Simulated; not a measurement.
# As4F2, r2SCAN: a self-consistent calculation at fixed positions

Program: an electronic-structure code (development build), plane waves with its own PAW datasets. The cell is a known structure type with other elements put in, at an estimated volume. It was generated, and needn't be a real material.

## Input

Lengths are in Å, energies in eV and positions fractional. Keys for the starting density, mixing and convergence are left out.

```yaml
crystal:
  lattice:
    - [3.64547, 0.0, 0.0]
    - [0.0, 3.64547, 0.0]
    - [0.0, 0.0, 7.466416]
  atoms:
    - { symbol: As, position: [0.0, 0.5, 0.33] }
    - { symbol: As, position: [0.5, 0.0, 0.67] }
    - { symbol: As, position: [0.0, 0.0, 0.0] }
    - { symbol: As, position: [0.5, 0.5, 0.0] }
    - { symbol: F, position: [0.0, 0.5, 0.735] }
    - { symbol: F, position: [0.5, 0.0, 0.265] }
kpoints:
  mp_grid: { grid: [5, 5, 3], shift: [0.5, 0.5, 0.0] }
magnetization:
  spin_polarized: false
scf:
  occupations: { method: fermi_dirac, width: 0.0526 }
  lower_state_search: "off"
hamiltonian:
  pseudopotentials: { kind: paw }
  xc: r2scan
basis:
  ecutwfc: 500
```

## Result

- Free energy: -21070.6896 eV per cell, -3511.7816 eV per atom (its zero depends on the PAW datasets)
- Energy extrapolated to zero smearing: -21070.6659 eV per cell
- Valence electrons: 74
- k-points at the start of the run: 12
- Spin: not polarised

Electrons near each atom are the smooth valence density's integral over a sphere (radii in Å: As 1.40, F 0.96). The spheres may overlap, only waves up to 11 Å⁻¹ are summed, and the values aren't ionic charges.

| Atom | Electrons |
|---|---|
| As 1 | 13.43 |
| As 2 | 13.43 |
| As 3 | 14.00 |
| As 4 | 14.00 |
| F 5 | 6.67 |
| F 6 | 6.67 |

Long-wave Fourier components of the smooth valence density, as its integral over the cell times exp(-iG·r), in electrons:

| h k l | d, Å | Re | Im |
|---|---|---|---|
| 0 0 1 | 7.466 | 13.1 | 0.00 |
| 0 0 2 | 3.733 | -1.16 | 0.00 |
| 0 1 1 | 3.276 | 0.00 | 6.97 |
| 0 1 -1 | 3.276 | 0.00 | -6.97 |
| 1 0 1 | 3.276 | 0.00 | -6.97 |
| 1 0 -1 | 3.276 | 0.00 | 6.97 |
| 0 1 2 | 2.608 | 0.00 | -13.1 |
| 0 1 -2 | 2.608 | 0.00 | 13.1 |
| 1 0 2 | 2.608 | 0.00 | 13.1 |
| 1 0 -2 | 2.608 | 0.00 | -13.1 |
| 1 1 0 | 2.578 | -10.1 | 0.00 |
| 1 -1 0 | 2.578 | -10.1 | 0.00 |
| 0 0 3 | 2.489 | 37.3 | 0.00 |
| 1 1 1 | 2.437 | 26.2 | 0.00 |

This state isn't known to be the ground state.
